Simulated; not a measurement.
# Os2O4, r2SCAN +U: a self-consistent calculation at fixed positions

Program: an electronic-structure code (development build), plane waves with its own PAW datasets. The cell is a known structure type with other elements put in, at an estimated volume. It was generated, and needn't be a real material.

## Input

Lengths are in Å, energies in eV and positions fractional. Keys for the starting density, mixing and convergence are left out.

```yaml
crystal:
  lattice:
    - [4.69622338, 0.0, 0.0]
    - [0.0, 4.69622338, 0.0]
    - [0.0, 0.0, 3.08707032]
  symmetry: { detect: false, time_reversal: true }
  atoms:
    - { symbol: Os, position: [0.0, 0.0, 0.0], spin: 4.0 }
    - { symbol: Os, position: [0.5, 0.5, 0.5], spin: 4.0 }
    - { symbol: O, position: [0.304, 0.304, 0.0] }
    - { symbol: O, position: [0.696, 0.696, 0.0] }
    - { symbol: O, position: [0.804, 0.196, 0.5] }
    - { symbol: O, position: [0.196, 0.804, 0.5] }
kpoints:
  mp_grid: { grid: [4, 4, 6], shift: [0.5, 0.5, 0.5] }
magnetization:
  spin_polarized: true
scf:
  occupations: { method: fermi_dirac }
hamiltonian:
  pseudopotentials: { kind: paw }
  xc: r2scan
  hubbard:
    projectors: all-electron-ortho-atomic
    sites: [{ species: Os, l: d, u_eff: 2.89 }]
basis:
  ecutwfc: 500
```

## Result

- Free energy: -25060.7531 eV per cell, -4176.7922 eV per atom (its zero depends on the PAW datasets)
- Energy extrapolated to zero smearing: -25060.7529 eV per cell
- Valence electrons: 56
- k-points at the start of the run: 48
- Spin: collinear
- Total spin moment of the cell: about 0.0 μB

Electrons near each atom are the smooth valence density's integral over a sphere (radii in Å: Os 1.40, O 0.95). The spheres may overlap, only waves up to 11 Å⁻¹ are summed, and the values aren't ionic charges. The spin moments are the program's own, from other spheres that don't overlap.

| Atom | Electrons | Spin moment, μB |
|---|---|---|
| Os 1 | 15.10 | 1.00 |
| Os 2 | 15.10 | -1.00 |
| O 3 | 5.80 | -0.03 |
| O 4 | 5.80 | -0.03 |
| O 5 | 5.80 | 0.03 |
| O 6 | 5.80 | 0.03 |

Long-wave Fourier components of the smooth valence density, as its integral over the cell times exp(-iG·r), in electrons:

| h k l | d, Å | Re | Im |
|---|---|---|---|
| 1 1 0 | 3.321 | 21.5 | 0.00 |
| 1 -1 0 | 3.321 | 21.5 | 0.00 |
| 0 1 1 | 2.580 | 9.79 | 0.00 |
| 0 1 -1 | 2.580 | 9.79 | 0.00 |
| 1 0 1 | 2.580 | 9.79 | 0.00 |
| 1 0 -1 | 2.580 | 9.79 | 0.00 |
| 0 2 0 | 2.348 | 2.11 | 0.00 |
| 2 0 0 | 2.348 | 2.11 | 0.00 |
| 1 1 1 | 2.261 | -12.3 | 0.00 |
| 1 1 -1 | 2.261 | -12.3 | 0.00 |
| 1 -1 1 | 2.261 | 12.3 | 0.00 |
| 1 -1 -1 | 2.261 | 12.3 | 0.00 |
| 1 2 0 | 2.100 | 7.86 | 0.00 |
| 1 -2 0 | 2.100 | -7.86 | 0.00 |

This state isn't known to be the ground state.
